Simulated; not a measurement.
# I2O2Cl2, PBEsol: a self-consistent calculation at fixed positions

Program: an electronic-structure code (development build), plane waves with its own PAW datasets. The cell is a known structure type with other elements put in, at an estimated volume. It was generated, and needn't be a real material.

## Input

Lengths are in Å, energies in eV and positions fractional. Keys for the starting density, mixing and convergence are left out.

```yaml
crystal:
  lattice:
    - [4.033803, 0.0, 0.0]
    - [0.0, 3.597447, 0.0]
    - [0.0, 0.0, 8.616539]
  atoms:
    - { symbol: I, position: [0.0, 0.5, 0.113] }
    - { symbol: I, position: [0.5, 0.0, 0.887] }
    - { symbol: O, position: [0.0, 0.0, 0.98] }
    - { symbol: O, position: [0.5, 0.5, 0.02] }
    - { symbol: Cl, position: [0.0, 0.0, 0.336] }
    - { symbol: Cl, position: [0.5, 0.5, 0.664] }
kpoints:
  mp_grid: { grid: [5, 5, 2], shift: [0.5, 0.0, 0.5] }
magnetization:
  spin_polarized: false
scf:
  occupations: { method: methfessel_paxton, width: 0.0139 }
  lower_state_search: "off"
hamiltonian:
  pseudopotentials: { kind: paw }
  xc: pbesol
basis:
  ecutwfc: 420
```

## Result

- Free energy: -18098.7821 eV per cell, -3016.4637 eV per atom (its zero depends on the PAW datasets)
- Energy extrapolated to zero smearing: -18098.7822 eV per cell
- Valence electrons: 60
- k-points at the start of the run: 9
- Spin: not polarised

Electrons near each atom are the smooth valence density's integral over a sphere (radii in Å: I 1.40, O 0.95, Cl 1.28). The spheres may overlap, only waves up to 11 Å⁻¹ are summed, and the values aren't ionic charges.

| Atom | Electrons |
|---|---|
| I 1 | 15.22 |
| I 2 | 15.22 |
| O 3 | 5.71 |
| O 4 | 5.71 |
| Cl 5 | 6.16 |
| Cl 6 | 6.16 |

Long-wave Fourier components of the smooth valence density, as its integral over the cell times exp(-iG·r), in electrons:

| h k l | d, Å | Re | Im |
|---|---|---|---|
| 0 0 1 | 8.617 | 28.4 | 0.00 |
| 0 0 2 | 4.308 | 9.02 | 0.00 |
| 1 0 1 | 3.653 | 0.00 | -21.3 |
| 1 0 -1 | 3.653 | 0.00 | 21.3 |
| 0 1 1 | 3.320 | 0.00 | 8.41 |
| 0 1 -1 | 3.320 | 0.00 | -8.41 |
| 1 0 2 | 2.945 | 0.00 | -11.3 |
| 1 0 -2 | 2.945 | 0.00 | 11.3 |
| 0 0 3 | 2.872 | 4.31 | 0.00 |
| 0 1 2 | 2.761 | 0.00 | 25.8 |
| 0 1 -2 | 2.761 | 0.00 | -25.8 |
| 1 1 0 | 2.685 | -4.22 | 0.00 |
| 1 -1 0 | 2.685 | -4.22 | 0.00 |
| 1 1 1 | 2.563 | -8.07 | 0.00 |

This state isn't known to be the ground state.
